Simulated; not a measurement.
# CsF3Sn, PBE: a self-consistent calculation at fixed positions

Program: an electronic-structure code (development build), plane waves with its own PAW datasets. The cell is a known structure type with other elements put in, then strained and with its atoms displaced. It was generated, and needn't be a real material.

## Input

Lengths are in Å, energies in eV and positions fractional. Keys for the starting density, mixing and convergence are left out.

```yaml
crystal:
  lattice:
    - [4.666591, 0.025609, -0.001394]
    - [0.025609, 4.71952, 0.013608]
    - [-0.001394, 0.013608, 4.680548]
  atoms:
    - { symbol: Cs, position: [0.486836, 0.521583, 0.489767] }
    - { symbol: F, position: [0.481468, 0.00053, 0.023068] }
    - { symbol: F, position: [0.007383, 0.506772, 0.981696] }
    - { symbol: F, position: [0.003586, 0.9806, 0.478991] }
    - { symbol: Sn, position: [0.032302, 0.004161, 0.002921] }
kpoints:
  mp_grid: { grid: [4, 4, 4], shift: [0.0, 0.5, 0.5] }
magnetization:
  spin_polarized: false
scf:
  occupations: { method: cold, width: 0.1414 }
  lower_state_search: "off"
hamiltonian:
  pseudopotentials: { kind: paw }
  xc: pbe
basis:
  ecutwfc: 420
```

## Result

- Free energy: -14123.8416 eV per cell, -2824.7683 eV per atom (its zero depends on the PAW datasets)
- Energy extrapolated to zero smearing: -14123.8416 eV per cell
- Valence electrons: 44
- k-points at the start of the run: 32
- Spin: not polarised

Electrons near each atom are the smooth valence density's integral over a sphere (radii in Å: Cs 1.40, F 0.96, Sn 1.40). The spheres may overlap, only waves up to 11 Å⁻¹ are summed, and the values aren't ionic charges.

| Atom | Electrons |
|---|---|
| Cs 1 | 6.69 |
| F 2 | 6.70 |
| F 3 | 6.67 |
| F 4 | 6.68 |
| Sn 5 | 12.12 |

Long-wave Fourier components of the smooth valence density, as its integral over the cell times exp(-iG·r), in electrons:

| h k l | d, Å | Re | Im |
|---|---|---|---|
| 0 1 0 | 4.719 | 11.6 | 1.50 |
| 0 0 1 | 4.681 | 11.6 | -1.55 |
| 1 0 0 | 4.666 | 11.5 | -3.72 |
| 1 1 0 | 3.336 | 6.44 | -1.71 |
| 0 1 1 | 3.333 | 6.74 | -3.37 |
| 0 1 -1 | 3.314 | 6.49 | 0.96 |
| 1 0 -1 | 3.306 | 6.60 | -3.06 |
| 1 0 1 | 3.304 | 6.31 | -1.37 |
| 1 -1 0 | 3.300 | 6.29 | -2.20 |
| 1 1 1 | 2.721 | -10.6 | -2.97 |
| 1 1 -1 | 2.712 | -10.4 | -1.39 |
| 1 -1 -1 | 2.703 | -10.1 | -0.84 |
| 1 -1 1 | 2.691 | -10.5 | -2.39 |
| 0 2 0 | 2.360 | 21.8 | -0.06 |

This state isn't known to be the ground state.
